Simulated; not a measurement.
# SeSn, a composed functional: a self-consistent calculation at fixed positions

Program: an electronic-structure code (development build), plane waves with its own PAW datasets. The cell is a known structure type with other elements put in, at an estimated volume. It was generated, and needn't be a real material.

## Input

Lengths are in Å, energies in eV and positions fractional. Keys for the starting density, mixing and convergence are left out.

```yaml
crystal:
  lattice:
    - [0.0, 3.062455, 3.062455]
    - [3.062455, 0.0, 3.062455]
    - [3.062455, 3.062455, 0.0]
  atoms:
    - { symbol: Se, position: [0.5, 0.5, 0.5] }
    - { symbol: Sn, position: [0.0, 0.0, 0.0] }
kpoints:
  mp_grid: { grid: [3, 3, 3], shift: [0, 0, 0] }
magnetization:
  spin_polarized: false
scf:
  occupations: { method: fermi_dirac }
hamiltonian:
  pseudopotentials: { kind: paw }
  xc: { exchange: pbe, correlation: pbe, exx: { coeff: 0.325 } }
basis:
  ecutwfc: 420
```

## Result

The hybrid ran on the mesh above. Its free energy and density were then corrected to a 5×5×5 mesh, by adding the change that a PBE run showed between the two meshes.

- Free energy: -11500.2252 eV per cell, -5750.1126 eV per atom (its zero depends on the PAW datasets)
- Valence electrons: 30
- k-points at the start of the run: 4
- Spin: not polarised

Electrons near each atom are the smooth valence density's integral over a sphere (radii in Å: Se 1.40, Sn 1.40). The spheres may overlap, only waves up to 11 Å⁻¹ are summed, and the values aren't ionic charges.

| Atom | Electrons |
|---|---|
| Se 1 | 14.90 |
| Sn 2 | 11.91 |

Long-wave Fourier components of the smooth valence density, as its integral over the cell times exp(-iG·r), in electrons:

| h k l | d, Å | Re | Im |
|---|---|---|---|
| 0 0 1 | 3.536 | -2.86 | 0.00 |
| 0 1 0 | 3.536 | -2.86 | 0.00 |
| 1 0 0 | 3.536 | -2.86 | 0.00 |
| 1 1 1 | 3.536 | -2.86 | 0.00 |
| 0 1 1 | 3.062 | 19.2 | 0.00 |
| 1 0 1 | 3.062 | 19.2 | 0.00 |
| 1 1 0 | 3.062 | 19.2 | 0.00 |
| 0 1 -1 | 2.166 | 14.2 | 0.00 |
| 1 0 -1 | 2.166 | 14.2 | 0.00 |
| 1 1 2 | 2.166 | 14.2 | 0.00 |
| 1 2 1 | 2.166 | 14.2 | 0.00 |
| 1 -1 0 | 2.166 | 14.2 | 0.00 |
| 2 1 1 | 2.166 | 14.2 | 0.00 |
| 1 1 -1 | 1.847 | -2.39 | 0.00 |

This state isn't known to be the ground state.
